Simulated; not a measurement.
# Cs2PdCl6, r2SCAN: a self-consistent calculation at fixed positions

Program: an electronic-structure code (development build), plane waves with its own PAW datasets. The cell is a known structure type with other elements put in, at an estimated volume. It was generated, and needn't be a real material.

## Input

Lengths are in Å, energies in eV and positions fractional. Keys for the starting density, mixing and convergence are left out.

```yaml
crystal:
  lattice:
    - [0.0, 5.148184, 5.148184]
    - [5.148184, 0.0, 5.148184]
    - [5.148184, 5.148184, 0.0]
  atoms:
    - { symbol: Cs, position: [0.25, 0.25, 0.25] }
    - { symbol: Cs, position: [0.75, 0.75, 0.75] }
    - { symbol: Pd, position: [0.0, 0.0, 0.0] }
    - { symbol: Cl, position: [0.76, 0.24, 0.24] }
    - { symbol: Cl, position: [0.24, 0.76, 0.24] }
    - { symbol: Cl, position: [0.24, 0.76, 0.76] }
    - { symbol: Cl, position: [0.76, 0.24, 0.76] }
    - { symbol: Cl, position: [0.24, 0.24, 0.76] }
    - { symbol: Cl, position: [0.76, 0.76, 0.24] }
kpoints:
  mp_grid: { grid: [3, 3, 3], shift: [0.0, 0.0, 0.0] }
magnetization:
  spin_polarized: false
scf:
  occupations: { method: methfessel_paxton, width: 0.1323 }
  lower_state_search: "off"
hamiltonian:
  pseudopotentials: { kind: paw }
  xc: r2scan
basis:
  ecutwfc: 500
```

## Result

- Free energy: -24871.3039 eV per cell, -2763.4782 eV per atom (its zero depends on the PAW datasets)
- Energy extrapolated to zero smearing: -24871.3039 eV per cell
- Valence electrons: 78
- k-points at the start of the run: 4
- Spin: not polarised

Electrons near each atom are the smooth valence density's integral over a sphere (radii in Å: Cs 1.40, Pd 1.40, Cl 1.28). The spheres may overlap, only waves up to 11 Å⁻¹ are summed, and the values aren't ionic charges.

| Atom | Electrons |
|---|---|
| Cs 1 | 6.69 |
| Cs 2 | 6.69 |
| Pd 3 | 17.00 |
| Cl 4 | 6.13 |
| Cl 5 | 6.13 |
| Cl 6 | 6.13 |
| Cl 7 | 6.13 |
| Cl 8 | 6.13 |
| Cl 9 | 6.13 |

Long-wave Fourier components of the smooth valence density, as its integral over the cell times exp(-iG·r), in electrons:

| h k l | d, Å | Re | Im |
|---|---|---|---|
| 0 1 0 | 5.945 | 18.0 | 0.00 |
| 1 0 0 | 5.945 | 18.0 | 0.00 |
| 1 1 1 | 5.945 | 18.0 | 0.00 |
| 0 0 1 | 5.945 | 18.0 | 0.00 |
| 0 1 1 | 5.148 | 14.4 | 0.00 |
| 1 0 1 | 5.148 | 14.4 | 0.00 |
| 1 1 0 | 5.148 | 14.4 | 0.00 |
| 1 1 2 | 3.640 | 12.5 | 0.00 |
| 1 2 1 | 3.640 | 12.5 | 0.00 |
| 1 -1 0 | 3.640 | 12.5 | 0.00 |
| 2 1 1 | 3.640 | 12.5 | 0.00 |
| 0 1 -1 | 3.640 | 12.5 | 0.00 |
| 1 0 -1 | 3.640 | 12.5 | 0.00 |
| 0 1 2 | 3.104 | 11.3 | 0.00 |

This state isn't known to be the ground state.
